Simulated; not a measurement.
# NCd4As3, r2SCAN: a self-consistent calculation at fixed positions

Program: an electronic-structure code (development build), plane waves with its own PAW datasets. The cell is a known structure type with other elements put in, at an estimated volume, with no exact symmetry. It was generated, and needn't be a real material.

## Input

Lengths are in Å, energies in eV and positions fractional. Keys for the starting density, mixing and convergence are left out.

```yaml
crystal:
  lattice:
    - [4.06093884, 0.01808879, 0.0276033]
    - [-2.01480349, 3.63538616, -0.01257177]
    - [-1.94928672, 1.2096733, 11.31021935]
  atoms:
    - { symbol: "N", position: [0.521127, 0.48331, 0.495989] }
    - { symbol: Cd, position: [0.139189, 0.948114, 0.254542] }
    - { symbol: Cd, position: [0.982254, 0.114448, 0.748719] }
    - { symbol: Cd, position: [0.272177, 0.696638, 0.91211] }
    - { symbol: Cd, position: [0.695898, 0.278793, 0.096297] }
    - { symbol: As, position: [0.225472, 0.802903, 0.692342] }
    - { symbol: As, position: [0.811827, 0.254696, 0.31222] }
    - { symbol: As, position: [0.042294, 0.045687, 0.998502] }
kpoints:
  mp_grid: { grid: [5, 5, 2], shift: [0.5, 0.5, 0.0] }
magnetization:
  spin_polarized: false
scf:
  occupations: { method: fermi_dirac, width: 0.0679 }
  lower_state_search: "off"
hamiltonian:
  pseudopotentials: { kind: paw }
  xc: r2scan
basis:
  ecutwfc: 500
```

## Result

- Free energy: -48041.5449 eV per cell, -6005.1931 eV per atom (its zero depends on the PAW datasets)
- Energy extrapolated to zero smearing: -48041.4769 eV per cell
- Valence electrons: 130
- k-points at the start of the run: 26
- Spin: not polarised

Electrons near each atom are the smooth valence density's integral over a sphere (radii in Å: N 1.02, Cd 1.40, As 1.40). The spheres may overlap, only waves up to 11 Å⁻¹ are summed, and the values aren't ionic charges.

| Atom | Electrons |
|---|---|
| N 1 | 4.10 |
| Cd 2 | 19.03 |
| Cd 3 | 19.13 |
| Cd 4 | 19.08 |
| Cd 5 | 19.07 |
| As 6 | 14.36 |
| As 7 | 14.25 |
| As 8 | 14.54 |

Long-wave Fourier components of the smooth valence density, as its integral over the cell times exp(-iG·r), in electrons:

| h k l | d, Å | Re | Im |
|---|---|---|---|
| 0 0 1 | 11.323 | 30.5 | -0.67 |
| 0 0 2 | 5.661 | -22.6 | 0.98 |
| 0 0 3 | 3.774 | 24.9 | -0.50 |
| 0 1 0 | 3.623 | 28.3 | -9.85 |
| 0 1 1 | 3.564 | -14.9 | -2.47 |
| 1 0 0 | 3.546 | 30.3 | -13.6 |
| 1 -1 -1 | 3.511 | 17.0 | -4.01 |
| 1 0 -1 | 3.476 | -16.3 | -8.93 |
| 1 -1 0 | 3.468 | -16.0 | -5.35 |
| 0 1 -1 | 3.348 | 26.8 | -2.33 |
| 1 0 1 | 3.298 | 27.4 | 0.67 |
| 1 -1 -2 | 3.250 | 20.7 | 3.68 |
| 0 1 2 | 3.212 | -33.6 | -1.15 |
| 1 -1 1 | 3.150 | -29.1 | 6.47 |

This state isn't known to be the ground state.
